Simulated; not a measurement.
# Au2O4Sr2Mo2, PBEsol: a self-consistent calculation at fixed positions

Program: an electronic-structure code (development build), plane waves with its own PAW datasets. The cell is a known structure type with other elements put in, at an estimated volume. It was generated, and needn't be a real material.

## Input

Lengths are in Å, energies in eV and positions fractional. Keys for the starting density, mixing and convergence are left out.

```yaml
crystal:
  lattice:
    - [5.111029, 0.0, 0.0]
    - [2.555514, -5.889916, 0.0]
    - [0.0, 0.0, -4.992659]
  atoms:
    - { symbol: Au, position: [0.7445, 0.511, 0.75] }
    - { symbol: Au, position: [0.2555, 0.489, 0.25] }
    - { symbol: O, position: [0.247, 0.0, 0.0] }
    - { symbol: O, position: [0.753, 0.0, 0.5] }
    - { symbol: O, position: [0.753, 0.0, 0.0] }
    - { symbol: O, position: [0.247, 0.0, 0.5] }
    - { symbol: Sr, position: [0.405, 0.19, 0.75] }
    - { symbol: Sr, position: [0.595, 0.81, 0.25] }
    - { symbol: Mo, position: [0.0739, 0.8522, 0.75] }
    - { symbol: Mo, position: [0.9261, 0.1478, 0.25] }
kpoints:
  mp_grid: { grid: [4, 3, 4], shift: [0.5, 0.0, 0.0] }
magnetization:
  spin_polarized: false
scf:
  occupations: { method: fermi_dirac }
  lower_state_search: "off"
hamiltonian:
  pseudopotentials: { kind: paw }
  xc: pbesol
basis:
  ecutwfc: 420
```

## Result

- Free energy: -45036.0246 eV per cell, -4503.6025 eV per atom (its zero depends on the PAW datasets)
- Energy extrapolated to zero smearing: -45035.9101 eV per cell
- Valence electrons: 110
- k-points at the start of the run: 18
- Spin: not polarised

Electrons near each atom are the smooth valence density's integral over a sphere (radii in Å: Au 1.40, O 0.95, Sr 1.40, Mo 1.40). The spheres may overlap, only waves up to 11 Å⁻¹ are summed, and the values aren't ionic charges.

| Atom | Electrons |
|---|---|
| Au 1 | 17.76 |
| Au 2 | 17.76 |
| O 3 | 5.86 |
| O 4 | 5.86 |
| O 5 | 5.86 |
| O 6 | 5.86 |
| Sr 7 | 8.77 |
| Sr 8 | 8.77 |
| Mo 9 | 13.05 |
| Mo 10 | 13.05 |

Long-wave Fourier components of the smooth valence density, as its integral over the cell times exp(-iG·r), in electrons:

| h k l | d, Å | Re | Im |
|---|---|---|---|
| 0 1 0 | 5.890 | 8.72 | 0.00 |
| 1 0 0 | 4.689 | 6.58 | 0.00 |
| 1 1 0 | 4.689 | 6.59 | 0.00 |
| 0 1 1 | 3.808 | -5.62 | 0.00 |
| 0 1 -1 | 3.808 | 5.62 | 0.00 |
| 1 0 1 | 3.418 | -12.1 | 0.00 |
| 1 0 -1 | 3.418 | 12.1 | 0.00 |
| 1 1 1 | 3.418 | 12.1 | 0.00 |
| 1 1 -1 | 3.418 | -12.1 | 0.00 |
| 1 2 0 | 3.114 | 7.81 | 0.00 |
| 1 -1 0 | 3.114 | 7.81 | 0.00 |
| 0 2 0 | 2.945 | 29.8 | 0.00 |
| 1 2 1 | 2.642 | -41.3 | 0.00 |
| 1 2 -1 | 2.642 | 41.3 | 0.00 |

This state isn't known to be the ground state.
